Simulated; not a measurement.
# CrS2, a composed functional: a self-consistent calculation at fixed positions

Program: an electronic-structure code (development build), plane waves with its own PAW datasets. The cell is a crystal's, with a point defect. It was generated, and needn't be a real material.

## Input

Lengths are in Å, energies in eV and positions fractional. Keys for the starting density, mixing and convergence are left out.

```yaml
crystal:
  lattice:
    - [3.478362, -0.000641, -0.002141]
    - [-1.739736, 3.016378, -0.007788]
    - [-0.003573, -0.017069, 5.806242]
  atoms:
    - { symbol: Cr, position: [0.081911, 0.021414, 0.516403] }
    - { symbol: S, position: [0.371766, 0.675173, 0.236843] }
    - { symbol: S, position: [0.608908, 0.262676, 0.74007] }
kpoints:
  mp_grid: { grid: [6, 6, 3], shift: [0.0, 0.0, 0.5] }
magnetization:
  spin_polarized: false
scf:
  occupations: { method: cold, width: 0.0489 }
  lower_state_search: "off"
hamiltonian:
  pseudopotentials: { kind: paw }
  xc:
    exchange: { pbe: { weight: 1.0, kappa: 0.678, mu: 0.169 } }
    correlation: pbe
basis:
  ecutwfc: 420
```

## Result

- Free energy: -5142.3309 eV per cell, -1714.1103 eV per atom (its zero depends on the PAW datasets)
- Energy extrapolated to zero smearing: -5142.3304 eV per cell
- Valence electrons: 26
- k-points at the start of the run: 56
- Spin: not polarised

Electrons near each atom are the smooth valence density's integral over a sphere (radii in Å: Cr 1.40, S 1.32). The spheres may overlap, only waves up to 11 Å⁻¹ are summed, and the values aren't ionic charges.

| Atom | Electrons |
|---|---|
| Cr 1 | 13.42 |
| S 2 | 5.07 |
| S 3 | 5.36 |

Long-wave Fourier components of the smooth valence density, as the integral over the cell of the density times exp(-iG·r), in electrons:

| h k l | d, Å | Re | Im |
|---|---|---|---|
| 0 0 1 | 5.806 | -12.1 | 1.24 |
| 0 1 0 | 3.016 | 7.89 | -1.58 |
| 1 -1 0 | 3.014 | 6.33 | -3.20 |
| 1 0 0 | 3.013 | 4.30 | -4.90 |
| 0 0 2 | 2.903 | 4.11 | -2.59 |
| 0 1 -1 | 2.683 | -12.5 | -0.19 |
| 1 0 -1 | 2.679 | -5.05 | 3.50 |
| 1 -1 1 | 2.677 | -3.91 | 3.83 |
| 1 -1 -1 | 2.673 | -11.8 | 3.12 |
| 0 1 1 | 2.670 | -4.54 | 3.13 |
| 1 0 1 | 2.670 | -9.56 | 4.62 |
| 0 1 -2 | 2.098 | 7.42 | 0.59 |
| 1 0 -2 | 2.095 | 8.01 | -2.28 |
| 1 -1 2 | 2.093 | 6.51 | -3.79 |

This state isn't known to be the ground state. Spin polarisation was switched off, and a magnetic state may lie much lower.
